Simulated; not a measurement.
# YbBi2Mg2, HSE06: a self-consistent calculation at fixed positions

Program: an electronic-structure code (development build), plane waves with its own PAW datasets. The cell is strained, with displaced atoms. It was generated, and needn't be a real material.

## Input

Lengths are in Å, energies in eV and positions fractional. Keys for the starting density, mixing and convergence are left out.

```yaml
crystal:
  lattice:
    - [2.356492, 4.186437, 0.100905]
    - [-2.279839, 4.142181, 0.095653]
    - [0.008498, 0.18359, 7.781762]
  atoms:
    - { symbol: Yb, position: [0.947406, 0.002095, 0.99674], spin: 1.0 }
    - { symbol: Bi, position: [0.639326, 0.732787, 0.238178] }
    - { symbol: Bi, position: [0.324914, 0.390672, 0.74948] }
    - { symbol: Mg, position: [0.650911, 0.688563, 0.645831] }
    - { symbol: Mg, position: [0.294784, 0.367395, 0.311638] }
kpoints:
  mp_grid: { grid: [3, 3, 1], shift: [0, 0, 0] }
magnetization:
  spin_polarized: true
scf:
  occupations: { method: fermi_dirac }
hamiltonian:
  pseudopotentials: { kind: paw }
  xc: hse06
basis:
  ecutwfc: 420
```

## Result

The hybrid ran on the mesh above. Its free energy and density were then corrected to a 5×5×3 mesh, by adding the change that a PBE run showed between the two meshes.

- Free energy: -42445.1944 eV per cell, -8489.0389 eV per atom (its zero depends on the PAW datasets)
- Valence electrons: 74
- k-points at the start of the run: 5
- Spin: collinear, with every site's spin moment under 0.01 μB

Electrons near each atom are the smooth valence density's integral over a sphere (radii in Å: Yb 1.40, Bi 1.40, Mg 1.40). The spheres may overlap, only waves up to 11 Å⁻¹ are summed, and the values aren't ionic charges.

| Atom | Electrons |
|---|---|
| Yb 1 | 22.10 |
| Bi 2 | 13.13 |
| Bi 3 | 13.08 |
| Mg 4 | 8.87 |
| Mg 5 | 8.93 |

Long-wave Fourier components of the smooth valence density, as its integral over the cell times exp(-iG·r), in electrons:

| h k l | d, Å | Re | Im |
|---|---|---|---|
| 0 0 1 | 7.775 | 14.1 | -0.69 |
| 1 1 0 | 4.160 | 0.18 | 8.83 |
| 1 0 0 | 4.082 | -0.23 | 3.76 |
| 0 1 0 | 4.018 | 1.62 | 4.99 |
| 0 0 2 | 3.888 | -8.94 | -2.89 |
| 1 1 1 | 3.742 | 15.5 | 12.3 |
| 1 0 1 | 3.651 | 24.5 | 6.06 |
| 0 1 1 | 3.601 | 26.4 | -5.18 |
| 1 1 -1 | 3.598 | 25.8 | 1.24 |
| 1 0 -1 | 3.578 | 16.2 | 4.91 |
| 0 1 -1 | 3.539 | 17.1 | 1.77 |
| 1 1 2 | 2.910 | 15.2 | 2.79 |
| 1 0 2 | 2.850 | 36.4 | 13.4 |
| 0 1 2 | 2.824 | 37.2 | -0.73 |

This state isn't known to be the ground state.
